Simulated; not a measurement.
# La4Ge4Mg2, r2SCANh: a self-consistent calculation at fixed positions

Program: an electronic-structure code (development build), plane waves with its own PAW datasets. The cell is a known structure type with other elements put in, then strained and with its atoms displaced. It was generated, and needn't be a real material.

## Input

Lengths are in Å, energies in eV and positions fractional. Keys for the starting density, mixing and convergence are left out.

```yaml
crystal:
  lattice:
    - [7.663502, 0.388013, -0.11684]
    - [0.388013, 7.610133, 0.160071]
    - [-0.068816, 0.094278, 4.344936]
  atoms:
    - { symbol: La, position: [0.163567, 0.734379, 0.519724] }
    - { symbol: La, position: [0.334733, 0.160592, 0.516769] }
    - { symbol: La, position: [0.828374, 0.317446, 0.481459] }
    - { symbol: La, position: [0.684491, 0.821502, 0.510051] }
    - { symbol: Ge, position: [0.357816, 0.8457, 0.039716] }
    - { symbol: Ge, position: [0.120872, 0.354864, 0.006802] }
    - { symbol: Ge, position: [0.634003, 0.119731, 0.929479] }
    - { symbol: Ge, position: [0.908362, 0.620522, 0.947055] }
    - { symbol: Mg, position: [0.000126, 0.00615, 0.89662] }
    - { symbol: Mg, position: [0.484169, 0.486459, 0.96318] }
kpoints:
  mp_grid: { grid: [1, 1, 3], shift: [0, 0, 0] }
magnetization:
  spin_polarized: false
scf:
  occupations: { method: cold, width: 0.0266 }
hamiltonian:
  pseudopotentials: { kind: paw }
  xc: r2scanh
basis:
  ecutwfc: 500
```

## Result

The hybrid ran on the mesh above. Its free energy and density were then corrected to a 3×3×4 mesh, by adding the change that an r2SCAN run showed between the two meshes.

- Free energy: -46127.1700 eV per cell, -4612.7170 eV per atom (its zero depends on the PAW datasets)
- Valence electrons: 120
- k-points at the start of the run: 2
- Spin: not polarised

Electrons near each atom are the smooth valence density's integral over a sphere (radii in Å: La 1.40, Ge 1.40, Mg 1.40). The spheres may overlap, only waves up to 11 Å⁻¹ are summed, and the values aren't ionic charges.

| Atom | Electrons |
|---|---|
| La 1 | 8.32 |
| La 2 | 8.25 |
| La 3 | 8.22 |
| La 4 | 8.22 |
| Ge 5 | 13.10 |
| Ge 6 | 13.10 |
| Ge 7 | 13.09 |
| Ge 8 | 13.12 |
| Mg 9 | 9.01 |
| Mg 10 | 8.80 |

Long-wave Fourier components of the smooth valence density, as its integral over the cell times exp(-iG·r), in electrons:

| h k l | d, Å | Re | Im |
|---|---|---|---|
| 1 0 0 | 7.630 | 4.39 | -2.56 |
| 0 1 0 | 7.575 | 3.67 | 0.59 |
| 1 1 0 | 5.674 | -7.94 | 0.67 |
| 1 -1 0 | 5.120 | -14.6 | -0.88 |
| 0 0 1 | 4.340 | 32.8 | 13.5 |
| 0 1 1 | 3.841 | -3.14 | 2.02 |
| 1 0 -1 | 3.830 | 8.02 | -7.82 |
| 2 0 0 | 3.815 | 4.66 | 0.95 |
| 0 2 0 | 3.788 | -5.01 | 2.03 |
| 1 0 1 | 3.718 | -4.83 | -0.14 |
| 0 1 -1 | 3.695 | -6.64 | -4.36 |
| 2 1 0 | 3.557 | -22.2 | -4.82 |
| 1 2 0 | 3.540 | 15.8 | 4.86 |
| 1 1 1 | 3.461 | -9.58 | 3.99 |

This state isn't known to be the ground state.
